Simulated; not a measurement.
# AgO2In, PBE: a self-consistent calculation at fixed positions

Program: an electronic-structure code (development build), plane waves with its own PAW datasets. The cell is strained, with displaced atoms. It was generated, and needn't be a real material.

## Input

Lengths are in Å, energies in eV and positions fractional. Keys for the starting density, mixing and convergence are left out.

```yaml
crystal:
  lattice:
    - [1.769951, 2.94527, 0.14494]
    - [-1.715181, 2.913649, 0.097798]
    - [0.072272, -1.683845, 6.321987]
  atoms:
    - { symbol: Ag, position: [0.951246, 0.069671, 0.976319] }
    - { symbol: O, position: [0.133702, 0.105148, 0.326533] }
    - { symbol: O, position: [0.955567, 0.861489, 0.661719] }
    - { symbol: In, position: [0.35057, 0.549873, 0.465137] }
kpoints:
  mp_grid: { grid: [6, 6, 3], shift: [0.5, 0.0, 0.0] }
magnetization:
  spin_polarized: false
scf:
  occupations: { method: fermi_dirac }
  lower_state_search: "off"
hamiltonian:
  pseudopotentials: { kind: paw }
  xc: pbe
basis:
  ecutwfc: 420
```

## Result

- Free energy: -14320.5517 eV per cell, -3580.1379 eV per atom (its zero depends on the PAW datasets)
- Energy extrapolated to zero smearing: -14320.5487 eV per cell
- Valence electrons: 44
- k-points at the start of the run: 54
- Spin: not polarised

Electrons near each atom are the smooth valence density's integral over a sphere (radii in Å: Ag 1.40, O 0.95, In 1.40). The spheres may overlap, only waves up to 11 Å⁻¹ are summed, and the values aren't ionic charges.

| Atom | Electrons |
|---|---|
| Ag 1 | 17.99 |
| O 2 | 5.70 |
| O 3 | 5.72 |
| In 4 | 12.08 |

Long-wave Fourier components of the smooth valence density, as the integral over the cell of the density times exp(-iG·r), in electrons:

| h k l | d, Å | Re | Im |
|---|---|---|---|
| 0 0 1 | 6.385 | 0.45 | -0.02 |
| 0 0 2 | 3.192 | 15.0 | 6.82 |
| 1 0 0 | 3.008 | 15.0 | -4.38 |
| 0 1 0 | 2.944 | 10.6 | -2.33 |
| 1 1 0 | 2.861 | 20.0 | 2.22 |
| 1 1 -1 | 2.853 | 11.2 | -7.50 |
| 1 0 -1 | 2.823 | 17.6 | 6.42 |
| 0 1 -1 | 2.822 | 18.3 | -10.1 |
| 1 0 1 | 2.630 | 5.90 | 12.9 |
| 0 1 1 | 2.547 | 9.48 | -4.85 |
| 1 1 1 | 2.422 | -0.77 | -3.43 |
| 1 1 -2 | 2.407 | 8.54 | -1.42 |
| 0 1 -2 | 2.325 | -3.79 | -2.97 |
| 1 0 -2 | 2.297 | -1.06 | -0.41 |

This state isn't known to be the ground state.
